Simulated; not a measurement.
# Bi4Cu4O12, PBE +U: a self-consistent calculation at fixed positions

Program: an electronic-structure code (development build), plane waves with its own PAW datasets. The cell is a known structure type with other elements put in, at an estimated volume. It was generated, and needn't be a real material.

## Input

Lengths are in Å, energies in eV and positions fractional. Keys for the starting density, mixing and convergence are left out.

```yaml
crystal:
  lattice:
    - [2.82397639, 4.89127345, 0.0]
    - [8.47192717, -4.89127345, 0.0]
    - [0.0, -3.26084496, 4.68726272]
  atoms:
    - { symbol: Bi, position: [0.0, 0.0, 0.0] }
    - { symbol: Bi, position: [0.5, 0.5, 0.0] }
    - { symbol: Bi, position: [0.25, 0.25, 0.5] }
    - { symbol: Bi, position: [0.75, 0.75, 0.5] }
    - { symbol: Cu, position: [0.332325, 0.889225, 0.66465], spin: 1.0 }
    - { symbol: Cu, position: [0.832325, 0.389225, 0.66465], spin: 1.0 }
    - { symbol: Cu, position: [0.082325, 0.639225, 0.16465], spin: 1.0 }
    - { symbol: Cu, position: [0.582325, 0.139225, 0.16465], spin: 1.0 }
    - { symbol: O, position: [0.163135, 0.238855, 0.86017] }
    - { symbol: O, position: [0.663135, 0.738855, 0.86017] }
    - { symbol: O, position: [0.136885, 0.799005, 0.86017] }
    - { symbol: O, position: [0.636885, 0.299005, 0.86017] }
    - { symbol: O, position: [0.490235, 0.032055, 0.86017] }
    - { symbol: O, position: [0.990235, 0.532055, 0.86017] }
    - { symbol: O, position: [0.447035, 0.988855, 0.36017] }
    - { symbol: O, position: [0.947035, 0.488855, 0.36017] }
    - { symbol: O, position: [0.473285, 0.549005, 0.36017] }
    - { symbol: O, position: [0.973285, 0.049005, 0.36017] }
    - { symbol: O, position: [0.119935, 0.782055, 0.36017] }
    - { symbol: O, position: [0.619935, 0.282055, 0.36017] }
kpoints:
  mp_grid: { grid: [4, 2, 4], shift: [0.0, 0.5, 0.0] }
magnetization:
  spin_polarized: true
scf:
  occupations: { method: fermi_dirac, width: 0.0787 }
hamiltonian:
  pseudopotentials: { kind: paw }
  xc: pbe
  hubbard:
    projectors: all-electron-ortho-atomic
    sites: [{ species: Cu, l: d, u_eff: 3.0 }]
basis:
  ecutwfc: 420
```

## Result

- Free energy: -82877.9263 eV per cell, -4143.8963 eV per atom (its zero depends on the PAW datasets)
- Energy extrapolated to zero smearing: -82877.8711 eV per cell
- Valence electrons: 208
- k-points at the start of the run: 16 (the crystal's symmetry wasn't imposed)
- Spin: collinear

Electrons near each atom are the smooth valence density's integral over a sphere (radii in Å: Bi 1.40, Cu 1.40, O 0.95). The spheres may overlap, only waves up to 11 Å⁻¹ are summed, and the values aren't ionic charges. The spin moments are the program's own, from other spheres that don't overlap.

| Atom | Electrons | Spin moment, μB |
|---|---|---|
| Bi 1 | 12.59 | 0.00 |
| Bi 2 | 12.59 | 0.00 |
| Bi 3 | 12.59 | 0.00 |
| Bi 4 | 12.59 | 0.00 |
| Cu 5 | 18.88 | -0.54 |
| Cu 6 | 18.88 | -0.54 |
| Cu 7 | 18.88 | 0.54 |
| Cu 8 | 18.88 | 0.54 |
| O 9 | 5.57 | -0.05 |
| O 10 | 5.57 | -0.05 |
| O 11 | 5.57 | -0.05 |
| O 12 | 5.57 | -0.05 |
| O 13 | 5.57 | -0.05 |
| O 14 | 5.57 | -0.05 |
| O 15 | 5.57 | 0.05 |
| O 16 | 5.57 | 0.05 |
| O 17 | 5.57 | 0.05 |
| O 18 | 5.57 | 0.05 |
| O 19 | 5.57 | 0.05 |
| O 20 | 5.57 | 0.05 |

Long-wave Fourier components of the smooth valence density, as its integral over the cell times exp(-iG·r), in electrons:

| h k l | d, Å | Re | Im |
|---|---|---|---|
| 1 -1 0 | 4.015 | -32.3 | -35.7 |
| 1 1 -1 | 4.015 | -32.3 | 35.7 |
| 0 2 1 | 4.015 | -32.3 | -35.7 |
| 1 1 1 | 2.855 | 63.0 | 24.8 |
| 0 2 -1 | 2.855 | 63.0 | -24.8 |
| 1 -1 -2 | 2.855 | 63.0 | -24.8 |
| 2 0 -1 | 2.824 | 66.4 | 0.00 |
| 1 -3 -1 | 2.824 | 66.4 | 0.00 |
| 1 3 0 | 2.824 | 66.4 | 0.00 |
| 2 0 0 | 2.419 | 16.4 | -13.5 |
| 1 -3 0 | 2.419 | -16.4 | 13.5 |
| 2 0 -2 | 2.419 | -16.4 | -13.5 |
| 1 -3 -2 | 2.419 | 16.4 | 13.5 |
| 1 3 1 | 2.419 | -16.4 | 13.5 |

This state isn't known to be the ground state.
